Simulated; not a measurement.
# Lu2V2O8, PBE +U: a self-consistent calculation at fixed positions

Program: an electronic-structure code (development build), plane waves with its own PAW datasets. The cell matches entry 9013526 of the Crystallography Open Database, at 1.014 times its volume per atom.

## Input

Lengths are in Å, energies in eV and positions fractional. Keys for the starting density, mixing and convergence are left out.

```yaml
crystal:
  lattice:
    - [-3.53727385, 3.53727385, 3.15809007]
    - [3.53727385, -3.53727385, 3.15809007]
    - [3.53727385, 3.53727385, -3.15809007]
  atoms:
    - { symbol: Lu, position: [0.875, 0.125, 0.75] }
    - { symbol: Lu, position: [0.125, 0.875, 0.25] }
    - { symbol: V, position: [0.625, 0.375, 0.25] }
    - { symbol: V, position: [0.375, 0.625, 0.75] }
    - { symbol: O, position: [0.6452, 0.2083, 0.4369] }
    - { symbol: O, position: [0.2083, 0.2714, 0.5631] }
    - { symbol: O, position: [0.2714, 0.2083, 0.0631] }
    - { symbol: O, position: [0.2083, 0.6452, 0.9369] }
    - { symbol: O, position: [0.3548, 0.7917, 0.5631] }
    - { symbol: O, position: [0.7917, 0.3548, 0.0631] }
    - { symbol: O, position: [0.7286, 0.7917, 0.9369] }
    - { symbol: O, position: [0.7917, 0.7286, 0.4369] }
kpoints:
  mp_grid: { grid: [4, 4, 4], shift: [0.5, 0.5, 0.5] }
magnetization:
  spin_polarized: true
scf:
  occupations: { method: gaussian, width: 0.0209 }
hamiltonian:
  pseudopotentials: { kind: paw }
  xc: pbe
  hubbard:
    projectors: all-electron-ortho-atomic
    sites: [{ species: V, l: d, u_eff: 2.68 }]
basis:
  ecutwfc: 420
```

## Result

- Free energy: -39839.1146 eV per cell, -3319.9262 eV per atom (its zero depends on the PAW datasets)
- Energy extrapolated to zero smearing: -39839.1146 eV per cell
- Valence electrons: 124
- k-points at the start of the run: 11
- Spin: collinear, with every site's spin moment under 0.01 μB

Electrons near each atom are the smooth valence density's integral over a sphere (radii in Å: Lu 1.40, V 1.40, O 0.95). The spheres may overlap, only waves up to 11 Å⁻¹ are summed, and the values aren't ionic charges.

| Atom | Electrons |
|---|---|
| Lu 1 | 22.85 |
| Lu 2 | 22.85 |
| V 3 | 15.12 |
| V 4 | 15.12 |
| O 5 | 5.77 |
| O 6 | 5.77 |
| O 7 | 5.77 |
| O 8 | 5.77 |
| O 9 | 5.77 |
| O 10 | 5.77 |
| O 11 | 5.77 |
| O 12 | 5.77 |

Long-wave Fourier components of the smooth valence density, as its integral over the cell times exp(-iG·r), in electrons:

| h k l | d, Å | Re | Im |
|---|---|---|---|
| 1 0 0 | 4.712 | 12.3 | 0.00 |
| 0 1 0 | 4.712 | 12.3 | 0.00 |
| 0 1 -1 | 4.712 | -12.3 | 0.00 |
| 1 0 -1 | 4.712 | 12.3 | 0.00 |
| 1 -1 1 | 3.537 | -61.1 | 0.00 |
| 1 -1 -1 | 3.537 | 61.1 | 0.00 |
| 0 1 1 | 2.829 | 2.81 | 0.00 |
| 0 1 -2 | 2.829 | -2.81 | 0.00 |
| 1 0 1 | 2.829 | -2.81 | 0.00 |
| 1 0 -2 | 2.829 | -2.81 | 0.00 |
| 1 -2 0 | 2.829 | -2.81 | 0.00 |
| 1 -2 1 | 2.829 | -2.81 | 0.00 |
| 2 -1 0 | 2.829 | -2.81 | 0.00 |
| 2 -1 -1 | 2.829 | 2.81 | 0.00 |

This state isn't known to be the ground state.
